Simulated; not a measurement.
# Ge4Ca2Be4, a composed functional: a self-consistent calculation at fixed positions

Program: an electronic-structure code (development build), plane waves with its own PAW datasets. The cell is strained, with displaced atoms. It was generated, and needn't be a real material.

## Input

Lengths are in Å, energies in eV and positions fractional. Keys for the starting density, mixing and convergence are left out.

```yaml
crystal:
  lattice:
    - [4.07423, -0.047549, 0.023034]
    - [-0.047549, 4.029612, -0.041587]
    - [0.05684, -0.102622, 10.1063]
  atoms:
    - { symbol: Ge, position: [0.251763, 0.245033, 0.36054] }
    - { symbol: Ge, position: [0.753068, 0.756157, 0.62869] }
    - { symbol: Ca, position: [0.248491, 0.252776, 0.745993] }
    - { symbol: Ca, position: [0.755939, 0.749334, 0.245806] }
    - { symbol: Be, position: [0.246518, 0.235042, 0.102504] }
    - { symbol: Be, position: [0.744056, 0.751993, 0.888523] }
    - { symbol: Ge, position: [0.767427, 0.243238, 0.994365] }
    - { symbol: Ge, position: [0.238931, 0.735635, 0.012007] }
    - { symbol: Be, position: [0.775721, 0.247799, 0.492548] }
    - { symbol: Be, position: [0.236564, 0.751977, 0.504763] }
kpoints:
  mp_grid: { grid: [5, 5, 2], shift: [0.0, 0.5, 0.0] }
magnetization:
  spin_polarized: false
scf:
  occupations: { method: fermi_dirac, width: 0.0217 }
  lower_state_search: "off"
hamiltonian:
  pseudopotentials: { kind: paw }
  xc: { exchange: { b88: 0.15, slater: 0.85 }, correlation: pbesol }
basis:
  ecutwfc: 420
```

## Result

- Free energy: -20699.6165 eV per cell, -2069.9616 eV per atom (its zero depends on the PAW datasets)
- Energy extrapolated to zero smearing: -20699.6134 eV per cell
- Valence electrons: 84
- k-points at the start of the run: 26
- Spin: not polarised

Electrons near each atom are the smooth valence density's integral over a sphere (radii in Å: Ge 1.40, Ca 1.40, Be 1.31). The spheres may overlap, only waves up to 11 Å⁻¹ are summed, and the values aren't ionic charges.

| Atom | Electrons |
|---|---|
| Ge 1 | 12.99 |
| Ge 2 | 13.05 |
| Ca 3 | 8.48 |
| Ca 4 | 8.51 |
| Be 5 | 2.15 |
| Be 6 | 1.98 |
| Ge 7 | 13.17 |
| Ge 8 | 13.16 |
| Be 9 | 1.76 |
| Be 10 | 1.76 |

Long-wave Fourier components of the smooth valence density, as its integral over the cell times exp(-iG·r), in electrons:

| h k l | d, Å | Re | Im |
|---|---|---|---|
| 0 0 1 | 10.104 | 8.17 | -1.10 |
| 0 0 2 | 5.052 | 8.70 | -1.88 |
| 1 0 0 | 4.073 | 2.67 | -0.06 |
| 0 1 0 | 4.028 | 0.25 | -0.04 |
| 1 0 1 | 3.792 | -3.68 | -0.26 |
| 0 1 -1 | 3.768 | 2.08 | -0.31 |
| 1 0 -1 | 3.764 | 6.96 | -0.26 |
| 0 1 1 | 3.716 | -4.01 | -0.31 |
| 0 0 3 | 3.368 | 35.0 | 0.40 |
| 1 0 2 | 3.188 | 18.0 | 0.93 |
| 0 1 -2 | 3.181 | -21.3 | 1.10 |
| 1 0 -2 | 3.154 | -14.6 | 1.69 |
| 0 1 2 | 3.119 | 20.3 | 1.18 |
| 1 -1 0 | 2.898 | 10.9 | 1.39 |

This state isn't known to be the ground state.
